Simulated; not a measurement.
# Na2N2O6, PBE: a self-consistent calculation at fixed positions

Program: an electronic-structure code (development build), plane waves with its own PAW datasets. The cell is strained, with displaced atoms. It was generated, and needn't be a real material.

## Input

Lengths are in Å, energies in eV and positions fractional. Keys for the starting density, mixing and convergence are left out.

```yaml
crystal:
  lattice:
    - [4.94332, -0.034295, 0.052114]
    - [-2.50136, 4.336026, -0.003464]
    - [-2.423462, 1.485858, 5.546197]
  atoms:
    - { symbol: Na, position: [0.974672, 0.029754, 0.978659] }
    - { symbol: Na, position: [0.517908, 0.514461, 0.5096] }
    - { symbol: "N", position: [0.231491, 0.738025, 0.737767] }
    - { symbol: "N", position: [0.786601, 0.286185, 0.273839] }
    - { symbol: O, position: [0.478688, 0.76578, 0.73227] }
    - { symbol: O, position: [0.21875, 0.977812, 0.743489] }
    - { symbol: O, position: [0.005092, 0.545136, 0.723516] }
    - { symbol: O, position: [0.489317, 0.223961, 0.241482] }
    - { symbol: O, position: [0.763703, 0.037032, 0.252519] }
    - { symbol: O, position: [0.992634, 0.492093, 0.238067] }
kpoints:
  mp_grid: { grid: [4, 4, 3], shift: [0.0, 0.5, 0.0] }
magnetization:
  spin_polarized: false
scf:
  occupations: { method: fermi_dirac }
  lower_state_search: "off"
hamiltonian:
  pseudopotentials: { kind: paw }
  xc: pbe
basis:
  ecutwfc: 420
```

## Result

- Free energy: -7133.7378 eV per cell, -713.3738 eV per atom (its zero depends on the PAW datasets)
- Energy extrapolated to zero smearing: -7133.7378 eV per cell
- Valence electrons: 64
- k-points at the start of the run: 24
- Spin: not polarised

Electrons near each atom are the smooth valence density's integral over a sphere (radii in Å: Na 1.40, N 1.02, O 0.95). The spheres may overlap, only waves up to 11 Å⁻¹ are summed, and the values aren't ionic charges.

| Atom | Electrons |
|---|---|
| Na 1 | 8.35 |
| Na 2 | 8.38 |
| N 3 | 8.11 |
| N 4 | 7.68 |
| O 5 | 6.23 |
| O 6 | 6.08 |
| O 7 | 6.61 |
| O 8 | 5.95 |
| O 9 | 6.08 |
| O 10 | 6.57 |

Long-wave Fourier components of the smooth valence density, as its integral over the cell times exp(-iG·r), in electrons:

| h k l | d, Å | Re | Im |
|---|---|---|---|
| 0 0 1 | 5.564 | -2.14 | 1.45 |
| 0 1 0 | 4.170 | 0.49 | 0.10 |
| 1 -1 -1 | 4.165 | -0.49 | 0.25 |
| 1 0 0 | 4.155 | 2.49 | 1.05 |
| 1 -1 0 | 3.854 | -4.61 | 0.75 |
| 0 1 1 | 3.852 | -5.44 | -1.86 |
| 1 0 -1 | 3.761 | -3.13 | -0.47 |
| 1 0 1 | 3.018 | 27.8 | 0.97 |
| 0 1 -1 | 2.985 | 30.7 | -3.45 |
| 1 -1 -2 | 2.980 | 29.4 | 0.61 |
| 0 0 2 | 2.782 | -17.9 | -2.28 |
| 1 -1 1 | 2.657 | 1.61 | 3.45 |
| 0 1 2 | 2.655 | 1.61 | 2.67 |
| 1 0 -2 | 2.599 | -0.25 | 0.61 |

This state isn't known to be the ground state.
